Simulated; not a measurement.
# Sn2LaNi2, HSE06: a self-consistent calculation at fixed positions

Program: an electronic-structure code (development build), plane waves with its own PAW datasets. The cell is strained, with displaced atoms. It was generated, and needn't be a real material.

## Input

Lengths are in Å, energies in eV and positions fractional. Keys for the starting density, mixing and convergence are left out.

```yaml
crystal:
  lattice:
    - [0.006556, 4.378042, 0.001702]
    - [4.393276, 0.006556, 0.008993]
    - [2.189645, 2.190355, -4.995951]
  atoms:
    - { symbol: Sn, position: [0.337832, 0.301075, 0.270923] }
    - { symbol: Sn, position: [0.607417, 0.575762, 0.771118] }
    - { symbol: La, position: [0.999213, 0.043399, 0.975105] }
    - { symbol: Ni, position: [0.696104, 0.242336, 0.546587] }
    - { symbol: Ni, position: [0.234112, 0.757655, 0.500963] }
kpoints:
  mp_grid: { grid: [3, 3, 2], shift: [0, 0, 0] }
magnetization:
  spin_polarized: false
scf:
  occupations: { method: fermi_dirac }
hamiltonian:
  pseudopotentials: { kind: paw }
  xc: hse06
basis:
  ecutwfc: 420
```

## Result

The hybrid ran on the mesh above. Its free energy and density were then corrected to a 5×5×4 mesh, by adding the change that a PBE run showed between the two meshes.

- Free energy: -29987.6857 eV per cell, -5997.5371 eV per atom (its zero depends on the PAW datasets)
- Valence electrons: 75
- k-points at the start of the run: 10
- Spin: not polarised

Electrons near each atom are the smooth valence density's integral over a sphere (radii in Å: Sn 1.40, La 1.40, Ni 1.38). The spheres may overlap, only waves up to 11 Å⁻¹ are summed, and the values aren't ionic charges.

| Atom | Electrons |
|---|---|
| Sn 1 | 12.71 |
| Sn 2 | 12.76 |
| La 3 | 8.24 |
| Ni 4 | 17.90 |
| Ni 5 | 17.92 |

Long-wave Fourier components of the smooth valence density, as its integral over the cell times exp(-iG·r), in electrons:

| h k l | d, Å | Re | Im |
|---|---|---|---|
| 0 0 1 | 5.001 | -24.5 | 5.95 |
| 0 1 0 | 4.028 | -4.91 | -6.60 |
| 0 1 1 | 4.016 | -6.00 | -5.02 |
| 1 0 0 | 4.012 | -10.8 | -3.06 |
| 1 0 1 | 4.010 | -9.97 | 0.30 |
| 1 1 1 | 3.106 | -8.57 | 4.53 |
| 1 -1 0 | 3.096 | -6.79 | -8.54 |
| 0 1 -1 | 2.661 | 7.55 | 3.48 |
| 1 0 -1 | 2.654 | 19.7 | 5.21 |
| 1 0 2 | 2.652 | 16.8 | -0.26 |
| 0 1 2 | 2.651 | 6.62 | 3.12 |
| 1 1 0 | 2.643 | 26.0 | 3.59 |
| 1 -1 1 | 2.635 | 28.0 | 3.17 |
| 1 1 2 | 2.634 | 30.3 | -1.33 |

This state isn't known to be the ground state.
